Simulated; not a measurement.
# Sm4Rh8, PBE: a self-consistent calculation at fixed positions

Program: an electronic-structure code (development build), plane waves with its own PAW datasets. The cell matches entry 1538084 of the Crystallography Open Database, at 0.983 times its volume per atom.

## Input

Lengths are in Å, energies in eV and positions fractional. Keys for the starting density, mixing and convergence are left out.

```yaml
crystal:
  lattice:
    - [3.74869178, 7.49738356, 3.74869178]
    - [3.74869178, 0.0, 3.74869178]
    - [-3.74869178, 0.0, 3.74869178]
  atoms:
    - { symbol: Sm, position: [0.0, 0.0, 0.0], spin: 5.0 }
    - { symbol: Sm, position: [0.5, 0.0, 0.5], spin: 5.0 }
    - { symbol: Sm, position: [0.25, 0.25, 0.0], spin: 5.0 }
    - { symbol: Sm, position: [0.75, 0.25, 0.5], spin: 5.0 }
    - { symbol: Rh, position: [0.125, 0.625, 0.5], spin: 1.0 }
    - { symbol: Rh, position: [0.625, 0.625, 0.0], spin: 1.0 }
    - { symbol: Rh, position: [0.375, 0.625, 0.75], spin: 1.0 }
    - { symbol: Rh, position: [0.875, 0.625, 0.25], spin: 1.0 }
    - { symbol: Rh, position: [0.375, 0.625, 0.25], spin: 1.0 }
    - { symbol: Rh, position: [0.875, 0.625, 0.75], spin: 1.0 }
    - { symbol: Rh, position: [0.125, 0.125, 0.5], spin: 1.0 }
    - { symbol: Rh, position: [0.625, 0.125, 0.0], spin: 1.0 }
kpoints:
  mp_grid: { grid: [3, 4, 4], shift: [0.5, 0.0, 0.5] }
magnetization:
  spin_polarized: true
scf:
  occupations: { method: fermi_dirac }
hamiltonian:
  pseudopotentials: { kind: paw }
  xc: pbe
basis:
  ecutwfc: 420
```

## Result

- Free energy: -84207.8464 eV per cell, -7017.3205 eV per atom (its zero depends on the PAW datasets)
- Energy extrapolated to zero smearing: -84207.2600 eV per cell
- Valence electrons: 200
- k-points at the start of the run: 24 (the crystal's symmetry wasn't imposed)
- Spin: collinear
- Total spin moment of the cell: about 20.9 μB

Electrons near each atom are the smooth valence density's integral over a sphere (radii in Å: Sm 1.40, Rh 1.40). The spheres may overlap, only waves up to 11 Å⁻¹ are summed, and the values aren't ionic charges. The spin moments are the program's own, from other spheres that don't overlap.

| Atom | Electrons | Spin moment, μB |
|---|---|---|
| Sm 1 | 13.89 | 5.48 |
| Sm 2 | 13.89 | 5.48 |
| Sm 3 | 13.89 | 5.48 |
| Sm 4 | 13.89 | 5.48 |
| Rh 5 | 16.42 | -0.25 |
| Rh 6 | 16.42 | -0.25 |
| Rh 7 | 16.42 | -0.23 |
| Rh 8 | 16.42 | -0.23 |
| Rh 9 | 16.42 | -0.23 |
| Rh 10 | 16.42 | -0.23 |
| Rh 11 | 16.42 | -0.25 |
| Rh 12 | 16.42 | -0.25 |

Long-wave Fourier components of the smooth valence density, as its integral over the cell times exp(-iG·r), in electrons:

| h k l | d, Å | Re | Im |
|---|---|---|---|
| 1 0 1 | 4.329 | -15.1 | 15.1 |
| 0 1 0 | 4.329 | -15.1 | 15.1 |
| 1 0 -1 | 4.329 | -15.1 | 15.1 |
| 2 1 0 | 4.329 | -15.1 | -15.1 |
| 1 -1 1 | 2.651 | 30.3 | 0.00 |
| 0 0 2 | 2.651 | 30.3 | 0.00 |
| 1 -1 -1 | 2.651 | 30.3 | 0.00 |
| 2 2 0 | 2.651 | 30.3 | 0.00 |
| 3 1 1 | 2.651 | 30.3 | 0.00 |
| 3 1 -1 | 2.651 | 30.3 | 0.00 |
| 0 1 2 | 2.260 | 34.9 | -34.9 |
| 0 1 -2 | 2.260 | 34.9 | -34.9 |
| 1 2 1 | 2.260 | 34.9 | 34.9 |
| 1 2 -1 | 2.260 | 34.9 | 34.9 |

This state isn't known to be the ground state. An open f shell has many self-consistent states, and a run often ends in a higher one.
